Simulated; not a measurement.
# Bi4O10Ge2, PBE: a self-consistent calculation at fixed positions

Program: an electronic-structure code (development build), plane waves with its own PAW datasets. The cell is strained, with displaced atoms. It was generated, and needn't be a real material.

## Input

Lengths are in Å, energies in eV and positions fractional. Keys for the starting density, mixing and convergence are left out.

```yaml
crystal:
  lattice:
    - [-0.029046, 5.312176, 0.024227]
    - [7.597886, -2.697509, -0.064592]
    - [0.036015, -0.023711, -5.267634]
  atoms:
    - { symbol: Bi, position: [0.390446, 0.332347, 0.734805] }
    - { symbol: Bi, position: [0.62051, 0.664246, 0.25751] }
    - { symbol: Bi, position: [0.04928, 0.664401, 0.753502] }
    - { symbol: Bi, position: [0.948952, 0.327601, 0.253955] }
    - { symbol: O, position: [0.583628, 0.002573, 0.480087] }
    - { symbol: O, position: [0.421431, 0.999438, 0.976082] }
    - { symbol: O, position: [0.261425, 0.186455, 0.330053] }
    - { symbol: O, position: [0.737861, 0.810102, 0.839593] }
    - { symbol: O, position: [0.066296, 0.806264, 0.331222] }
    - { symbol: O, position: [0.93074, 0.194016, 0.840774] }
    - { symbol: Ge, position: [0.688925, 0.006025, 0.775837] }
    - { symbol: Ge, position: [0.306821, 0.99859, 0.285093] }
    - { symbol: O, position: [0.739503, 0.510854, 0.525717] }
    - { symbol: O, position: [0.271548, 0.494097, 0.02959] }
    - { symbol: O, position: [0.236941, 0.49421, 0.521619] }
    - { symbol: O, position: [0.773955, 0.503722, 0.01793] }
kpoints:
  mp_grid: { grid: [4, 3, 4], shift: [0.0, 0.5, 0.5] }
magnetization:
  spin_polarized: false
scf:
  occupations: { method: fermi_dirac }
  lower_state_search: "off"
hamiltonian:
  pseudopotentials: { kind: paw }
  xc: pbe
basis:
  ecutwfc: 420
```

## Result

- Free energy: -63845.6659 eV per cell, -3990.3541 eV per atom (its zero depends on the PAW datasets)
- Energy extrapolated to zero smearing: -63845.6659 eV per cell
- Valence electrons: 148
- k-points at the start of the run: 24
- Spin: not polarised

Electrons near each atom are the smooth valence density's integral over a sphere (radii in Å: Bi 1.40, O 0.95, Ge 1.40). The spheres may overlap, only waves up to 11 Å⁻¹ are summed, and the values aren't ionic charges.

| Atom | Electrons |
|---|---|
| Bi 1 | 12.84 |
| Bi 2 | 12.89 |
| Bi 3 | 12.87 |
| Bi 4 | 12.82 |
| O 5 | 5.94 |
| O 6 | 5.87 |
| O 7 | 5.86 |
| O 8 | 5.77 |
| O 9 | 5.84 |
| O 10 | 5.83 |
| Ge 11 | 15.83 |
| Ge 12 | 15.74 |
| O 13 | 5.82 |
| O 14 | 5.73 |
| O 15 | 5.78 |
| O 16 | 5.76 |

Long-wave Fourier components of the smooth valence density, as the integral over the cell of the density times exp(-iG·r), in electrons:

| h k l | d, Å | Re | Im |
|---|---|---|---|
| 0 1 0 | 7.582 | -3.68 | -0.72 |
| 0 0 1 | 5.267 | -1.74 | -0.08 |
| 1 -1 0 | 5.030 | -4.04 | -0.85 |
| 1 0 0 | 4.996 | -4.15 | 0.82 |
| 0 1 1 | 4.354 | 0.57 | 0.32 |
| 0 1 -1 | 4.298 | -0.09 | 0.70 |
| 0 2 0 | 3.791 | 16.8 | -1.75 |
| 1 -2 0 | 3.682 | -28.9 | -0.24 |
| 1 -1 -1 | 3.662 | 10.4 | 7.47 |
| 1 1 0 | 3.642 | -26.3 | 0.15 |
| 1 0 -1 | 3.632 | 14.1 | 7.10 |
| 1 0 1 | 3.618 | -11.6 | 5.26 |
| 1 -1 1 | 3.614 | -12.8 | 4.60 |
| 0 2 1 | 3.097 | -0.05 | 0.65 |

This state isn't known to be the ground state.
